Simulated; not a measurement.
# DyH2, r2SCAN: a self-consistent calculation at fixed positions

Program: an electronic-structure code (development build), plane waves with its own PAW datasets. The cell is a known structure type with other elements put in, then strained and with its atoms displaced. It was generated, and needn't be a real material.

## Input

Lengths are in Å, energies in eV and positions fractional. Keys for the starting density, mixing and convergence are left out.

```yaml
crystal:
  lattice:
    - [0.013714, 2.653607, 2.653758]
    - [2.631219, 0.018484, 2.648988]
    - [2.650203, 2.667821, -0.0005]
  atoms:
    - { symbol: Dy, position: [0.978246, 0.014514, 0.9919] }
    - { symbol: H, position: [0.240489, 0.290453, 0.243058] }
    - { symbol: H, position: [0.800891, 0.731695, 0.723254] }
kpoints:
  mp_grid: { grid: [6, 6, 6], shift: [0.5, 0.0, 0.5] }
magnetization:
  spin_polarized: false
scf:
  occupations: { method: fermi_dirac, width: 0.1216 }
  lower_state_search: standard
hamiltonian:
  pseudopotentials: { kind: paw }
  xc: r2scan
basis:
  ecutwfc: 500
```

## Result

- Free energy: -10647.6303 eV per cell, -3549.2101 eV per atom (its zero depends on the PAW datasets)
- Energy extrapolated to zero smearing: -10647.4374 eV per cell
- Valence electrons: 22
- k-points at the start of the run: 108
- Spin: not polarised

Electrons near each atom are the smooth valence density's integral over a sphere (radii in Å: Dy 1.40, H 0.66). The spheres may overlap, only waves up to 11 Å⁻¹ are summed, and the values aren't ionic charges.

| Atom | Electrons |
|---|---|
| Dy 1 | 17.85 |
| H 2 | 0.70 |
| H 3 | 0.70 |

Long-wave Fourier components of the smooth valence density, as the integral over the cell of the density times exp(-iG·r), in electrons:

| h k l | d, Å | Re | Im |
|---|---|---|---|
| 0 0 1 | 3.068 | 12.7 | 0.65 |
| 1 1 1 | 3.067 | 12.9 | 1.22 |
| 1 0 0 | 3.046 | 13.0 | 1.69 |
| 0 1 0 | 3.039 | 12.4 | -1.14 |
| 1 1 0 | 2.652 | 10.1 | 0.82 |
| 1 0 1 | 2.651 | 9.91 | 2.19 |
| 0 1 1 | 2.634 | 10.1 | -0.51 |
| 1 1 2 | 1.880 | 8.84 | 1.19 |
| 2 1 1 | 1.876 | 8.65 | 1.65 |
| 0 1 -1 | 1.873 | 8.78 | -1.29 |
| 1 0 -1 | 1.871 | 8.77 | 0.48 |
| 1 2 1 | 1.867 | 8.80 | -0.10 |
| 1 -1 0 | 1.857 | 8.49 | 1.73 |
| 2 1 2 | 1.604 | 6.02 | 1.73 |

This state isn't known to be the ground state. Spin polarisation was switched off, and a magnetic state may lie much lower.
